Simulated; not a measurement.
# C3NH7, a composed functional: a self-consistent calculation at fixed positions

Program: an electronic-structure code (development build), plane waves with its own PAW datasets. The system is an isolated atom, molecule or cluster in a periodic box.

## Input

Lengths are in Å, energies in eV and positions fractional. Keys for the starting density, mixing and convergence are left out.

```yaml
crystal:
  lattice:
    - [13.681868, 0.0, 0.0]
    - [0.0, 13.555493, 0.0]
    - [0.0, 0.0, 14.168682]
  atoms:
    - { symbol: C, position: [0.428280877, 0.447046193, 0.547096533] }
    - { symbol: C, position: [0.496168302, 0.542528012, 0.570649836] }
    - { symbol: "N", position: [0.526469447, 0.594124354, 0.492426796] }
    - { symbol: C, position: [0.584399972, 0.569887, 0.437886614] }
    - { symbol: H, position: [0.386792131, 0.474567412, 0.492349918] }
    - { symbol: H, position: [0.391564874, 0.424241669, 0.611159167] }
    - { symbol: H, position: [0.475509609, 0.390398119, 0.516314823] }
    - { symbol: H, position: [0.556834772, 0.505467512, 0.605244289] }
    - { symbol: H, position: [0.454828459, 0.588783913, 0.626497438] }
    - { symbol: H, position: [0.601802376, 0.609601881, 0.373502562] }
    - { symbol: H, position: [0.613207869, 0.489274145, 0.441675079] }
kpoints:
  mp_grid: { grid: [1, 1, 1], shift: [0.0, 0.0, 0.0] }
magnetization:
  spin_polarized: false
scf:
  occupations: { method: gaussian, width: 0.0271 }
  lower_state_search: "off"
hamiltonian:
  pseudopotentials: { kind: paw }
  xc: { exchange: r2scan, correlation: pbesol }
basis:
  ecutwfc: 500
```

## Result

- Free energy: -1256.0711 eV per cell, -114.1883 eV per atom (its zero depends on the PAW datasets)
- Energy extrapolated to zero smearing: -1256.0711 eV per cell
- Valence electrons: 24
- k-points at the start of the run: 1
- Spin: not polarised

Electrons near each atom are the smooth valence density's integral over a sphere (radii in Å: C 1.06, N 1.02, H 0.66). The spheres may overlap, only waves up to 11 Å⁻¹ are summed, and the values aren't ionic charges.

| Atom | Electrons |
|---|---|
| C 1 | 4.60 |
| C 2 | 4.75 |
| N 3 | 5.82 |
| C 4 | 5.14 |
| H 5 | 0.97 |
| H 6 | 0.89 |
| H 7 | 0.88 |
| H 8 | 0.91 |
| H 9 | 0.82 |
| H 10 | 0.89 |
| H 11 | 0.82 |

Long-wave Fourier components of the smooth valence density, as its integral over the cell times exp(-iG·r), in electrons:

| h k l | d, Å | Re | Im |
|---|---|---|---|
| 0 0 1 | 14.169 | -21.6 | 2.02 |
| 1 0 0 | 13.682 | -21.5 | 0.85 |
| 0 1 0 | 13.556 | -21.1 | 4.11 |
| 1 0 1 | 9.842 | 21.6 | -2.80 |
| 1 0 -1 | 9.842 | 17.1 | 1.39 |
| 0 1 1 | 9.795 | 20.0 | -5.63 |
| 0 1 -1 | 9.795 | 18.0 | -1.64 |
| 1 1 0 | 9.630 | 16.4 | -4.53 |
| 1 -1 0 | 9.630 | 21.3 | 3.27 |
| 1 1 1 | 7.964 | -17.5 | 6.33 |
| 1 1 -1 | 7.964 | -12.1 | 1.64 |
| 1 -1 1 | 7.964 | -20.3 | -1.23 |
| 1 -1 -1 | 7.964 | -18.0 | -4.69 |
| 0 0 2 | 7.084 | 15.5 | -3.13 |

This state isn't known to be the ground state.
